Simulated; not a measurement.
# Ba3P2O8, r2SCAN: a self-consistent calculation at fixed positions

Program: an electronic-structure code (development build), plane waves with its own PAW datasets. The cell matches entry 1529460 of the Crystallography Open Database, at 1.039 times its volume per atom.

## Input

Lengths are in Å, energies in eV and positions fractional. Keys for the starting density, mixing and convergence are left out.

```yaml
crystal:
  lattice:
    - [5.673888, 0.0, 0.0]
    - [-2.836944, 4.913733, 0.0]
    - [-2.836944, 1.637911, 7.085832]
  atoms:
    - { symbol: Ba, position: [0.0, 0.0, 0.0] }
    - { symbol: Ba, position: [0.2092, 0.7908, 0.6276] }
    - { symbol: Ba, position: [0.7908, 0.2092, 0.3724] }
    - { symbol: P, position: [0.4058, 0.5942, 0.2174] }
    - { symbol: P, position: [0.5942, 0.4058, 0.7826] }
    - { symbol: O, position: [0.33468, 0.66532, 0.00404] }
    - { symbol: O, position: [0.66532, 0.33468, 0.99596] }
    - { symbol: O, position: [0.28852, 0.71148, 0.30494] }
    - { symbol: O, position: [0.28852, 0.2721, 0.30494] }
    - { symbol: O, position: [0.7279, 0.71148, 0.30494] }
    - { symbol: O, position: [0.71148, 0.28852, 0.69506] }
    - { symbol: O, position: [0.2721, 0.28852, 0.69506] }
    - { symbol: O, position: [0.71148, 0.7279, 0.69506] }
kpoints:
  mp_grid: { grid: [4, 4, 3], shift: [0.5, 0.5, 0.5] }
magnetization:
  spin_polarized: false
scf:
  occupations: { method: gaussian, width: 0.1344 }
  lower_state_search: "off"
hamiltonian:
  pseudopotentials: { kind: paw }
  xc: r2scan
basis:
  ecutwfc: 500
```

## Result

- Free energy: -23980.1711 eV per cell, -1844.6285 eV per atom (its zero depends on the PAW datasets)
- Energy extrapolated to zero smearing: -23980.1711 eV per cell
- Valence electrons: 88
- k-points at the start of the run: 16
- Spin: not polarised

Electrons near each atom are the smooth valence density's integral over a sphere (radii in Å: Ba 1.40, P 1.39, O 0.95). The spheres may overlap, only waves up to 11 Å⁻¹ are summed, and the values aren't ionic charges.

| Atom | Electrons |
|---|---|
| Ba 1 | 7.32 |
| Ba 2 | 7.34 |
| Ba 3 | 7.34 |
| P 4 | 9.56 |
| P 5 | 9.56 |
| O 6 | 5.92 |
| O 7 | 5.92 |
| O 8 | 5.89 |
| O 9 | 5.89 |
| O 10 | 5.89 |
| O 11 | 5.89 |
| O 12 | 5.89 |
| O 13 | 5.89 |

Long-wave Fourier components of the smooth valence density, as its integral over the cell times exp(-iG·r), in electrons:

| h k l | d, Å | Re | Im |
|---|---|---|---|
| 0 0 1 | 7.086 | -1.71 | 0.00 |
| 0 1 0 | 4.787 | -8.05 | 0.00 |
| 1 0 0 | 4.787 | -8.05 | 0.00 |
| 1 -1 -1 | 4.787 | -8.05 | 0.00 |
| 0 1 1 | 4.460 | 4.57 | 0.00 |
| 1 0 -1 | 4.460 | 4.57 | 0.00 |
| 1 -1 0 | 4.460 | 4.57 | 0.00 |
| 0 1 -1 | 3.608 | -5.90 | 0.00 |
| 1 0 1 | 3.608 | -5.90 | 0.00 |
| 1 -1 -2 | 3.608 | -5.90 | 0.00 |
| 0 0 2 | 3.543 | -12.8 | 0.00 |
| 0 1 2 | 3.215 | 8.95 | 0.00 |
| 1 0 -2 | 3.215 | 8.95 | 0.00 |
| 1 -1 1 | 3.215 | 8.95 | 0.00 |

This state isn't known to be the ground state.
